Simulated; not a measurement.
# CdBi2As4, a composed functional: a self-consistent calculation at fixed positions

Program: an electronic-structure code (development build), plane waves with its own PAW datasets. The cell is a known structure type with other elements put in, at an estimated volume. It was generated, and needn't be a real material.

## Input

Lengths are in Å, energies in eV and positions fractional. Keys for the starting density, mixing and convergence are left out.

```yaml
crystal:
  lattice:
    - [0.0, 5.809541, 0.0]
    - [5.809541, 0.0, 0.0]
    - [2.90477, 2.90477, -5.805327]
  atoms:
    - { symbol: Cd, position: [0.0, 0.0, 0.0] }
    - { symbol: Bi, position: [0.5, 0.5, 0.0] }
    - { symbol: Bi, position: [0.75, 0.25, 0.5] }
    - { symbol: As, position: [0.37, 0.39, 0.74] }
    - { symbol: As, position: [0.61, 0.11, 0.26] }
    - { symbol: As, position: [0.89, 0.87, 0.74] }
    - { symbol: As, position: [0.13, 0.63, 0.26] }
kpoints:
  mp_grid: { grid: [2, 2, 2], shift: [0, 0, 0] }
magnetization:
  spin_polarized: false
scf:
  occupations: { method: methfessel_paxton, width: 0.0216 }
hamiltonian:
  pseudopotentials: { kind: paw }
  xc:
    exchange: pbe
    correlation: pbe
    exx: { coeff: 0.283, omega: 0.163 }
basis:
  ecutwfc: 420
```

## Result

The hybrid ran on the mesh above. Its free energy and density were then corrected to a 4×4×3 mesh, by adding the change that a PBE run showed between the two meshes.

- Free energy: -52486.7658 eV per cell, -7498.1094 eV per atom (its zero depends on the PAW datasets)
- Valence electrons: 110
- k-points at the start of the run: 4
- Spin: not polarised

Electrons near each atom are the smooth valence density's integral over a sphere (radii in Å: Cd 1.40, Bi 1.40, As 1.40). The spheres may overlap, only waves up to 11 Å⁻¹ are summed, and the values aren't ionic charges.

| Atom | Electrons |
|---|---|
| Cd 1 | 18.95 |
| Bi 2 | 13.05 |
| Bi 3 | 13.06 |
| As 4 | 14.16 |
| As 5 | 14.15 |
| As 6 | 14.15 |
| As 7 | 14.16 |

Long-wave Fourier components of the smooth valence density, as its integral over the cell times exp(-iG·r), in electrons:

| h k l | d, Å | Re | Im |
|---|---|---|---|
| 0 0 1 | 5.805 | 14.3 | 0.00 |
| 0 1 0 | 5.196 | 5.55 | -9.19 |
| 0 1 1 | 5.196 | 5.56 | 9.19 |
| 1 0 0 | 5.196 | 5.55 | 9.19 |
| 1 0 1 | 5.196 | 5.55 | -9.19 |
| 1 -1 0 | 4.108 | 15.6 | 0.00 |
| 1 1 1 | 4.108 | 15.6 | 0.00 |
| 1 -1 1 | 3.353 | 32.0 | 42.9 |
| 1 -1 -1 | 3.353 | 32.0 | -42.9 |
| 1 1 0 | 3.353 | 32.0 | 42.9 |
| 1 1 2 | 3.353 | 32.1 | -42.9 |
| 0 1 -1 | 3.221 | 5.76 | 9.94 |
| 1 0 -1 | 3.221 | 5.76 | -9.94 |
| 0 1 2 | 3.221 | 5.76 | -9.94 |

This state isn't known to be the ground state.
